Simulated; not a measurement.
# RbCo2In9, PBE: a self-consistent calculation at fixed positions

Program: an electronic-structure code (development build), plane waves with its own PAW datasets. The cell is a known structure type with other elements put in, then strained and with its atoms displaced. It was generated, and needn't be a real material.

## Input

Lengths are in Å, energies in eV and positions fractional. Keys for the starting density, mixing and convergence are left out.

```yaml
crystal:
  lattice:
    - [4.584347, 7.715142, 0.17663]
    - [-4.372794, 7.593002, 0.042376]
    - [0.064694, 0.06093, 4.224723]
  atoms:
    - { symbol: Rb, position: [0.016164, 0.986164, 0.989174] }
    - { symbol: Co, position: [0.318007, 0.350405, 0.038022] }
    - { symbol: Co, position: [0.664219, 0.661587, 0.946223] }
    - { symbol: In, position: [0.210362, 0.20881, 0.473362] }
    - { symbol: In, position: [0.774433, 0.43858, 0.512265] }
    - { symbol: In, position: [0.584016, 0.210801, 0.491115] }
    - { symbol: In, position: [0.799936, 0.777487, 0.531487] }
    - { symbol: In, position: [0.197606, 0.600929, 0.465133] }
    - { symbol: In, position: [0.429366, 0.781994, 0.500037] }
    - { symbol: In, position: [0.012591, 0.47119, 0.034275] }
    - { symbol: In, position: [0.512291, 0.471418, 0.983702] }
    - { symbol: In, position: [0.506598, 0.005857, 0.988536] }
kpoints:
  mp_grid: { grid: [3, 3, 4], shift: [0.0, 0.5, 0.0] }
magnetization:
  spin_polarized: false
scf:
  occupations: { method: fermi_dirac }
  lower_state_search: "off"
hamiltonian:
  pseudopotentials: { kind: paw }
  xc: pbe
basis:
  ecutwfc: 420
```

## Result

- Free energy: -63900.1403 eV per cell, -5325.0117 eV per atom (its zero depends on the PAW datasets)
- Energy extrapolated to zero smearing: -63900.0685 eV per cell
- Valence electrons: 160
- k-points at the start of the run: 19
- Spin: not polarised

Electrons near each atom are the smooth valence density's integral over a sphere (radii in Å: Rb 1.40, Co 1.39, In 1.40). The spheres may overlap, only waves up to 11 Å⁻¹ are summed, and the values aren't ionic charges.

| Atom | Electrons |
|---|---|
| Rb 1 | 7.47 |
| Co 2 | 16.81 |
| Co 3 | 16.74 |
| In 4 | 11.50 |
| In 5 | 11.54 |
| In 6 | 11.47 |
| In 7 | 11.49 |
| In 8 | 11.47 |
| In 9 | 11.46 |
| In 10 | 11.60 |
| In 11 | 11.64 |
| In 12 | 11.54 |

Long-wave Fourier components of the smooth valence density, as its integral over the cell times exp(-iG·r), in electrons:

| h k l | d, Å | Re | Im |
|---|---|---|---|
| 1 0 0 | 7.818 | -27.8 | -0.03 |
| 1 1 0 | 7.650 | -27.7 | -0.03 |
| 0 1 0 | 7.638 | -31.9 | -0.40 |
| 2 1 0 | 4.483 | 17.9 | 1.98 |
| 1 -1 0 | 4.476 | 18.9 | -1.81 |
| 1 2 0 | 4.381 | 18.6 | 2.57 |
| 0 0 1 | 4.222 | 5.01 | -0.19 |
| 2 0 0 | 3.909 | -4.69 | -9.23 |
| 2 2 0 | 3.825 | -4.85 | 3.49 |
| 0 2 0 | 3.819 | -2.86 | 2.98 |
| 1 0 1 | 3.779 | -22.3 | -6.28 |
| 1 1 1 | 3.741 | -1.93 | 2.59 |
| 0 1 -1 | 3.713 | -1.63 | -6.98 |
| 0 1 1 | 3.678 | -19.7 | -2.59 |

This state isn't known to be the ground state.
